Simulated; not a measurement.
# In8Hg8, r2SCAN: a self-consistent calculation at fixed positions

Program: an electronic-structure code (development build), plane waves with its own PAW datasets. The cell is a slab in vacuum. It was generated, and needn't be a real material.

## Input

Lengths are in Å, energies in eV and positions fractional. Keys for the starting density, mixing and convergence are left out.

```yaml
crystal:
  lattice:
    - [4.931282, 0.0, 0.0]
    - [-1.386221, -3.213211, 0.0]
    - [0.0, 0.0, 33.679039]
  atoms:
    - { symbol: In, position: [0.456031, 0.634057, 0.024636] }
    - { symbol: In, position: [0.302073, 0.070957, 0.11597] }
    - { symbol: In, position: [0.147546, 0.485214, 0.207769] }
    - { symbol: In, position: [0.000796, 0.951571, 0.295402] }
    - { symbol: In, position: [0.851148, 0.428303, 0.388935] }
    - { symbol: In, position: [0.700371, 0.833404, 0.476407] }
    - { symbol: In, position: [0.560604, 0.284298, 0.569916] }
    - { symbol: In, position: [0.374737, 0.729501, 0.656292] }
    - { symbol: Hg, position: [0.877824, 0.33791, 0.070276] }
    - { symbol: Hg, position: [0.737216, 0.78733, 0.161336] }
    - { symbol: Hg, position: [0.565627, 0.232695, 0.248974] }
    - { symbol: Hg, position: [0.43043, 0.70554, 0.342578] }
    - { symbol: Hg, position: [0.286985, 0.136581, 0.428387] }
    - { symbol: Hg, position: [0.124635, 0.578715, 0.526814] }
    - { symbol: Hg, position: [0.974698, 0.022417, 0.611461] }
    - { symbol: Hg, position: [0.818023, 0.444714, 0.702828] }
kpoints:
  mp_grid: { grid: [4, 6, 1], shift: [0.5, 0.0, 0.0] }
magnetization:
  spin_polarized: false
scf:
  occupations: { method: fermi_dirac, width: 0.0868 }
  lower_state_search: "off"
hamiltonian:
  pseudopotentials: { kind: paw }
  xc: r2scan
basis:
  ecutwfc: 500
```

## Result

- Free energy: -155516.2963 eV per cell, -9719.7685 eV per atom (its zero depends on the PAW datasets)
- Energy extrapolated to zero smearing: -155516.2281 eV per cell
- Valence electrons: 264
- k-points at the start of the run: 12
- Spin: not polarised

Electrons near each atom are the smooth valence density's integral over a sphere (radii in Å: In 1.40, Hg 1.40). The spheres may overlap, only waves up to 11 Å⁻¹ are summed, and the values aren't ionic charges.

| Atom | Electrons |
|---|---|
| In 1 | 11.31 |
| In 2 | 11.40 |
| In 3 | 11.42 |
| In 4 | 11.39 |
| In 5 | 11.43 |
| In 6 | 11.37 |
| In 7 | 11.43 |
| In 8 | 11.40 |
| Hg 9 | 18.63 |
| Hg 10 | 18.63 |
| Hg 11 | 18.65 |
| Hg 12 | 18.62 |
| Hg 13 | 18.65 |
| Hg 14 | 18.62 |
| Hg 15 | 18.67 |
| Hg 16 | 18.54 |

Long-wave Fourier components of the smooth valence density, as its integral over the cell times exp(-iG·r), in electrons:

| h k l | d, Å | Re | Im |
|---|---|---|---|
| 0 0 1 | 33.679 | -60.3 | -64.9 |
| 0 0 2 | 16.840 | 3.65 | -57.9 |
| 0 0 3 | 11.226 | 16.2 | -10.2 |
| 0 0 4 | 8.420 | -12.5 | -1.61 |
| 0 0 5 | 6.736 | -5.14 | -16.0 |
| 0 0 6 | 5.613 | -4.08 | -21.0 |
| 0 0 7 | 4.811 | 5.34 | 1.89 |
| 1 0 0 | 4.528 | 0.99 | 11.0 |
| 1 0 1 | 4.487 | -11.5 | 32.9 |
| 1 0 -1 | 4.487 | -1.60 | -3.65 |
| 1 0 2 | 4.373 | 25.7 | -36.6 |
| 1 0 -2 | 4.373 | -13.8 | 2.92 |
| 0 0 8 | 4.210 | -10.9 | -1.55 |
| 1 0 3 | 4.199 | -0.69 | 1.01 |

This state isn't known to be the ground state.
